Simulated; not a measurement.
# TmPd3, a composed functional: a self-consistent calculation at fixed positions

Program: an electronic-structure code (development build), plane waves with its own PAW datasets. The cell matches entry 1522421 of the Crystallography Open Database, at 1.010 times its volume per atom.

## Input

Lengths are in Å, energies in eV and positions fractional. Keys for the starting density, mixing and convergence are left out.

```yaml
crystal:
  lattice:
    - [4.06776523, 0.0, 0.0]
    - [0.0, 4.06776523, 0.0]
    - [0.0, 0.0, 4.06776523]
  atoms:
    - { symbol: Tm, position: [0.0, 0.0, 0.0], spin: 2.0 }
    - { symbol: Pd, position: [0.0, 0.5, 0.5], spin: 1.0 }
    - { symbol: Pd, position: [0.5, 0.0, 0.5], spin: 1.0 }
    - { symbol: Pd, position: [0.5, 0.5, 0.0], spin: 1.0 }
kpoints:
  mp_grid: { grid: [3, 3, 3], shift: [0, 0, 0] }
magnetization:
  spin_polarized: true
scf:
  occupations: { method: fermi_dirac }
hamiltonian:
  pseudopotentials: { kind: paw }
  xc:
    exchange: pbe
    correlation: pbe
    exx: { coeff: 0.125, omega: 0.254 }
basis:
  ecutwfc: 420
```

## Result

The hybrid ran on the mesh above. Its free energy and density were then corrected to a 5×5×5 mesh, by adding the change that a PBE run showed between the two meshes.

- Free energy: -33836.4114 eV per cell, -8459.1028 eV per atom (its zero depends on the PAW datasets)
- Valence electrons: 77
- Spin: collinear
- Total spin moment of the cell: about 2.0 μB

Electrons near each atom are the smooth valence density's integral over a sphere (radii in Å: Tm 1.40, Pd 1.40). The spheres may overlap, only waves up to 11 Å⁻¹ are summed, and the values aren't ionic charges. The spin moments are the program's own, from other spheres that don't overlap.

| Atom | Electrons | Spin moment, μB |
|---|---|---|
| Tm 1 | 20.89 | 1.90 |
| Pd 2 | 17.35 | 0.03 |
| Pd 3 | 17.35 | 0.04 |
| Pd 4 | 17.35 | 0.03 |

Long-wave Fourier components of the smooth valence density, as its integral over the cell times exp(-iG·r), in electrons:

| h k l | d, Å | Re | Im |
|---|---|---|---|
| 0 0 1 | 4.068 | 3.97 | 0.00 |
| 0 1 0 | 4.068 | 3.97 | 0.00 |
| 1 0 0 | 4.068 | 3.97 | 0.00 |
| 0 1 1 | 2.876 | 3.93 | 0.00 |
| 0 1 -1 | 2.876 | 3.93 | 0.00 |
| 1 0 1 | 2.876 | 3.93 | 0.00 |
| 1 0 -1 | 2.876 | 3.92 | 0.00 |
| 1 1 0 | 2.876 | 3.93 | 0.00 |
| 1 -1 0 | 2.876 | 3.93 | 0.00 |
| 1 1 1 | 2.349 | 40.7 | 0.00 |
| 1 1 -1 | 2.349 | 40.7 | 0.00 |
| 1 -1 1 | 2.349 | 40.7 | 0.00 |
| 1 -1 -1 | 2.349 | 40.7 | 0.00 |
| 0 0 2 | 2.034 | 34.4 | 0.00 |

This state isn't known to be the ground state. An open f shell has many self-consistent states, and a run often ends in a higher one.
